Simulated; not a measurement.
# Lu4O12B4, r2SCAN: a self-consistent calculation at fixed positions

Program: an electronic-structure code (development build), plane waves with its own PAW datasets. The cell is disordered. It was generated, and needn't be a real material.

## Input

Lengths are in Å, energies in eV and positions fractional. Keys for the starting density, mixing and convergence are left out.

```yaml
crystal:
  lattice:
    - [6.646836, 0.007625, -1.332711]
    - [0.275542, 6.466595, 1.041352]
    - [1.293315, 0.688107, 5.82728]
  atoms:
    - { symbol: Lu, position: [0.864855, 0.427282, 0.678416] }
    - { symbol: Lu, position: [0.423838, 0.938813, 0.687757] }
    - { symbol: Lu, position: [0.072284, 0.745838, 0.176524] }
    - { symbol: Lu, position: [0.260841, 0.251706, 0.031488] }
    - { symbol: O, position: [0.151797, 0.643494, 0.791164] }
    - { symbol: O, position: [0.514925, 0.621249, 0.50953] }
    - { symbol: O, position: [0.676025, 0.564769, 0.28801] }
    - { symbol: O, position: [0.705883, 0.884809, 0.134925] }
    - { symbol: O, position: [0.23989, 0.533138, 0.562821] }
    - { symbol: O, position: [0.691895, 0.41459, 0.077219] }
    - { symbol: O, position: [0.868121, 0.08985, 0.169988] }
    - { symbol: O, position: [0.489333, 0.293743, 0.36323] }
    - { symbol: O, position: [0.855309, 0.016957, 0.874402] }
    - { symbol: O, position: [0.056685, 0.880463, 0.588208] }
    - { symbol: O, position: [0.462078, 0.864861, 0.266316] }
    - { symbol: O, position: [0.522148, 0.535562, 0.82193] }
    - { symbol: B, position: [0.784829, 0.919234, 0.47414] }
    - { symbol: B, position: [0.760015, 0.736418, 0.894016] }
    - { symbol: B, position: [0.447563, 0.619368, 0.094934] }
    - { symbol: B, position: [0.927375, 0.342036, 0.25963] }
kpoints:
  mp_grid: { grid: [3, 3, 3], shift: [0.0, 0.0, 0.0] }
magnetization:
  spin_polarized: false
scf:
  occupations: { method: tetrahedron }
  lower_state_search: "off"
hamiltonian:
  pseudopotentials: { kind: paw }
  xc: r2scan
basis:
  ecutwfc: 500
```

## Result

- Free energy: -66383.1121 eV per cell, -3319.1556 eV per atom (its zero depends on the PAW datasets)
- Valence electrons: 184
- k-points at the start of the run: 14
- Spin: not polarised

Electrons near each atom are the smooth valence density's integral over a sphere (radii in Å: Lu 1.40, O 0.95, B 1.15). The spheres may overlap, only waves up to 11 Å⁻¹ are summed, and the values aren't ionic charges.

| Atom | Electrons |
|---|---|
| Lu 1 | 22.57 |
| Lu 2 | 22.60 |
| Lu 3 | 22.66 |
| Lu 4 | 22.59 |
| O 5 | 5.45 |
| O 6 | 5.38 |
| O 7 | 5.47 |
| O 8 | 5.43 |
| O 9 | 5.38 |
| O 10 | 5.49 |
| O 11 | 5.51 |
| O 12 | 5.40 |
| O 13 | 5.48 |
| O 14 | 5.44 |
| O 15 | 5.43 |
| O 16 | 5.53 |
| B 17 | 2.15 |
| B 18 | 2.31 |
| B 19 | 2.27 |
| B 20 | 2.32 |

Long-wave Fourier components of the smooth valence density, as the integral over the cell of the density times exp(-iG·r), in electrons:

| h k l | d, Å | Re | Im |
|---|---|---|---|
| 1 0 0 | 6.778 | 2.02 | -9.11 |
| 0 1 0 | 6.301 | -9.02 | 14.4 |
| 0 0 1 | 5.774 | 12.6 | 6.39 |
| 0 1 1 | 4.999 | 12.7 | -17.3 |
| 1 1 0 | 4.628 | -8.93 | -9.42 |
| 1 -1 0 | 4.602 | -14.5 | -17.0 |
| 1 0 1 | 4.435 | 9.22 | -19.5 |
| 1 0 -1 | 4.356 | 12.8 | -2.80 |
| 1 1 1 | 4.062 | 25.0 | 7.59 |
| 1 -1 -1 | 3.985 | 35.9 | 27.0 |
| 0 1 -1 | 3.770 | -0.90 | -9.28 |
| 2 0 0 | 3.389 | 4.21 | 16.5 |
| 1 -1 1 | 3.307 | 19.6 | -27.0 |
| 1 1 -1 | 3.283 | -38.3 | 29.2 |

This state isn't known to be the ground state.
